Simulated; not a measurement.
# Mg13Fe, r2SCAN: a self-consistent calculation at fixed positions

Program: an electronic-structure code (development build), plane waves with its own PAW datasets. The cell is a known structure type with other elements put in, at an estimated volume. It was generated, and needn't be a real material.

## Input

Lengths are in Å, energies in eV and positions fractional. Keys for the starting density, mixing and convergence are left out.

```yaml
crystal:
  lattice:
    - [3.769726, 3.943069, 4.186587]
    - [3.769726, -3.943069, 4.186587]
    - [3.181244, 0.0, -4.186587]
  atoms:
    - { symbol: Mg, position: [0.0, 0.0, 0.0] }
    - { symbol: Fe, position: [0.0, 0.0, 0.5] }
    - { symbol: Mg, position: [0.61406, 0.61406, 0.93392] }
    - { symbol: Mg, position: [0.38594, 0.38594, 0.06608] }
    - { symbol: Mg, position: [0.22002, 0.22002, 0.37074] }
    - { symbol: Mg, position: [0.77998, 0.77998, 0.62926] }
    - { symbol: Mg, position: [0.37112, 0.78158, 0.3187] }
    - { symbol: Mg, position: [0.21842, 0.62888, 0.6813] }
    - { symbol: Mg, position: [0.62888, 0.21842, 0.6813] }
    - { symbol: Mg, position: [0.78158, 0.37112, 0.3187] }
    - { symbol: Mg, position: [0.3544, 0.9965, 0.8023] }
    - { symbol: Mg, position: [0.0035, 0.6456, 0.1977] }
    - { symbol: Mg, position: [0.6456, 0.0035, 0.1977] }
    - { symbol: Mg, position: [0.9965, 0.3544, 0.8023] }
kpoints:
  mp_grid: { grid: [3, 3, 4], shift: [0.0, 0.0, 0.0] }
magnetization:
  spin_polarized: false
scf:
  occupations: { method: fermi_dirac, width: 0.0134 }
  lower_state_search: "off"
hamiltonian:
  pseudopotentials: { kind: paw }
  xc: r2scan
basis:
  ecutwfc: 500
```

## Result

- Free energy: -29524.1590 eV per cell, -2108.8685 eV per atom (its zero depends on the PAW datasets)
- Energy extrapolated to zero smearing: -29524.1559 eV per cell
- Valence electrons: 146
- k-points at the start of the run: 14
- Spin: not polarised

Electrons near each atom are the smooth valence density's integral over a sphere (radii in Å: Mg 1.40, Fe 1.40). The spheres may overlap, only waves up to 11 Å⁻¹ are summed, and the values aren't ionic charges.

| Atom | Electrons |
|---|---|
| Mg 1 | 9.29 |
| Fe 2 | 15.82 |
| Mg 3 | 9.28 |
| Mg 4 | 9.28 |
| Mg 5 | 9.19 |
| Mg 6 | 9.19 |
| Mg 7 | 9.17 |
| Mg 8 | 9.17 |
| Mg 9 | 9.17 |
| Mg 10 | 9.17 |
| Mg 11 | 9.26 |
| Mg 12 | 9.26 |
| Mg 13 | 9.26 |
| Mg 14 | 9.26 |

Long-wave Fourier components of the smooth valence density, as its integral over the cell times exp(-iG·r), in electrons:

| h k l | d, Å | Re | Im |
|---|---|---|---|
| 0 1 0 | 6.423 | 11.9 | 0.00 |
| 1 0 0 | 6.423 | 11.9 | 0.00 |
| 1 1 0 | 5.535 | 8.74 | 0.00 |
| 0 0 1 | 5.165 | -5.02 | 0.00 |
| 0 1 -1 | 4.257 | -13.2 | 0.00 |
| 1 0 -1 | 4.257 | -13.2 | 0.00 |
| 1 1 -1 | 4.187 | -9.77 | 0.00 |
| 1 -1 0 | 3.943 | 6.11 | 0.00 |
| 0 1 1 | 3.828 | -13.1 | 0.00 |
| 1 0 1 | 3.828 | -13.1 | 0.00 |
| 1 1 1 | 3.467 | -3.80 | 0.00 |
| 1 2 0 | 3.342 | 6.05 | 0.00 |
| 2 1 0 | 3.342 | 6.05 | 0.00 |
| 0 2 0 | 3.211 | 4.35 | 0.00 |

This state isn't known to be the ground state.
